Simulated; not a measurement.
# Au, PBE: a self-consistent calculation at fixed positions

Program: an electronic-structure code (development build), plane waves with its own PAW datasets. The system is an isolated atom, molecule or cluster in a periodic box.

## Input

Lengths are in Å, energies in eV and positions fractional. Keys for the starting density, mixing and convergence are left out.

```yaml
crystal:
  lattice:
    - [8.316664, 0.0, 0.0]
    - [0.0, 6.332809, 0.0]
    - [0.0, 0.0, 8.026912]
  atoms:
    - { symbol: Au, position: [0.878148, 0.352942, 0.746315] }
kpoints:
  mp_grid: { grid: [1, 1, 1], shift: [0.0, 0.0, 0.0] }
magnetization:
  spin_polarized: false
scf:
  occupations: { method: fermi_dirac }
  lower_state_search: "off"
hamiltonian:
  pseudopotentials: { kind: paw }
  xc: pbe
basis:
  ecutwfc: 420
```

## Result

- Free energy: -13146.3004 eV per cell, -13146.3004 eV per atom (its zero depends on the PAW datasets)
- Energy extrapolated to zero smearing: -13146.2310 eV per cell
- Valence electrons: 19
- k-points at the start of the run: 1
- Spin: not polarised

Electrons near each atom are the smooth valence density's integral over a sphere (radii in Å: Au 1.40). The spheres may overlap, only waves up to 11 Å⁻¹ are summed, and the values aren't ionic charges.

| Atom | Electrons |
|---|---|
| Au 1 | 17.54 |

Long-wave Fourier components of the smooth valence density, as its integral over the cell times exp(-iG·r), in electrons:

| h k l | d, Å | Re | Im |
|---|---|---|---|
| 1 0 0 | 8.317 | 12.8 | 12.3 |
| 0 0 1 | 8.027 | -0.41 | 17.6 |
| 0 1 0 | 6.333 | -10.2 | -13.5 |
| 1 0 1 | 5.776 | -11.7 | 11.6 |
| 1 0 -1 | 5.776 | 11.2 | -12.2 |
| 1 1 0 | 5.038 | 1.87 | -15.7 |
| 1 -1 0 | 5.038 | -15.6 | 2.49 |
| 0 1 1 | 4.972 | 12.8 | -9.19 |
| 0 1 -1 | 4.972 | -12.3 | 9.77 |
| 1 1 1 | 4.267 | 14.6 | 2.09 |
| 1 1 -1 | 4.267 | -14.7 | -1.41 |
| 1 -1 1 | 4.267 | -1.99 | -14.6 |
| 1 -1 -1 | 4.267 | 2.67 | 14.5 |
| 2 0 0 | 4.158 | 0.58 | 14.6 |

This state isn't known to be the ground state.
